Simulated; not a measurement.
# Ce12Al4, r2SCAN: a self-consistent calculation at fixed positions

Program: an electronic-structure code (development build), plane waves with its own PAW datasets. The cell is strained, with displaced atoms. It was generated, and needn't be a real material.

## Input

Lengths are in Å, energies in eV and positions fractional. Keys for the starting density, mixing and convergence are left out.

```yaml
crystal:
  lattice:
    - [12.48575449, 0.11402379, 0.08748005]
    - [0.04883857, 5.3929019, -0.2502236]
    - [0.08514628, -0.32050166, 6.89835973]
  atoms:
    - { symbol: Ce, position: [0.65954887, 0.2566261, 0.50174084] }
    - { symbol: Ce, position: [0.34443686, 0.75701558, 0.50457318] }
    - { symbol: Ce, position: [0.18094459, 0.25774513, 0.06244397] }
    - { symbol: Ce, position: [0.80346685, 0.76728354, 0.96976901] }
    - { symbol: Ce, position: [0.43322399, 0.23920257, 0.78750698] }
    - { symbol: Ce, position: [0.56338543, 0.75215009, 0.21033811] }
    - { symbol: Al, position: [0.15906086, 0.24373053, 0.50477797] }
    - { symbol: Al, position: [0.84191922, 0.76441829, 0.51089444] }
    - { symbol: Ce, position: [0.93754817, 0.23771924, 0.22993463] }
    - { symbol: Ce, position: [0.06612163, 0.76468108, 0.77903129] }
    - { symbol: Al, position: [0.68307336, 0.27545894, 0.96115358] }
    - { symbol: Al, position: [0.31743893, 0.73747425, 0.05082005] }
    - { symbol: Ce, position: [0.40076368, 0.24991677, 0.27078899] }
    - { symbol: Ce, position: [0.5973712, 0.75331857, 0.73163508] }
    - { symbol: Ce, position: [0.92391885, 0.25854302, 0.74792588] }
    - { symbol: Ce, position: [0.06340345, 0.73883323, 0.25814926] }
kpoints:
  mp_grid: { grid: [2, 4, 3], shift: [0.0, 0.5, 0.0] }
magnetization:
  spin_polarized: false
scf:
  occupations: { method: cold, width: 0.2662 }
  lower_state_search: standard
hamiltonian:
  pseudopotentials: { kind: paw }
  xc: r2scan
basis:
  ecutwfc: 500
```

## Result

- Free energy: -81237.8114 eV per cell, -5077.3632 eV per atom (its zero depends on the PAW datasets)
- Energy extrapolated to zero smearing: -81237.6347 eV per cell
- Valence electrons: 156
- k-points at the start of the run: 12
- Spin: not polarised

Electrons near each atom are the smooth valence density's integral over a sphere (radii in Å: Ce 1.40, Al 1.40). The spheres may overlap, only waves up to 11 Å⁻¹ are summed, and the values aren't ionic charges.

| Atom | Electrons |
|---|---|
| Ce 1 | 9.38 |
| Ce 2 | 9.40 |
| Ce 3 | 9.46 |
| Ce 4 | 9.44 |
| Ce 5 | 9.38 |
| Ce 6 | 9.40 |
| Al 7 | 1.89 |
| Al 8 | 1.89 |
| Ce 9 | 9.44 |
| Ce 10 | 9.38 |
| Al 11 | 1.98 |
| Al 12 | 1.95 |
| Ce 13 | 9.50 |
| Ce 14 | 9.51 |
| Ce 15 | 9.41 |
| Ce 16 | 9.46 |

Long-wave Fourier components of the smooth valence density, as its integral over the cell times exp(-iG·r), in electrons:

| h k l | d, Å | Re | Im |
|---|---|---|---|
| 1 0 0 | 12.482 | -1.11 | 0.81 |
| 0 0 1 | 6.875 | 3.63 | -1.51 |
| 2 0 0 | 6.241 | 18.5 | -0.11 |
| 1 0 1 | 6.075 | 2.45 | -0.72 |
| 1 0 -1 | 5.970 | 22.7 | 2.20 |
| 0 1 0 | 5.375 | 1.60 | -0.03 |
| 1 1 0 | 4.972 | -3.96 | -0.48 |
| 1 -1 0 | 4.902 | 3.99 | 1.33 |
| 2 0 1 | 4.669 | -1.84 | -1.90 |
| 2 0 -1 | 4.574 | -2.09 | -0.55 |
| 0 1 -1 | 4.439 | 4.03 | -0.34 |
| 1 1 -1 | 4.186 | -17.0 | -0.78 |
| 1 -1 1 | 4.179 | 23.4 | -0.20 |
| 3 0 0 | 4.161 | 8.90 | -2.25 |

This state isn't known to be the ground state.
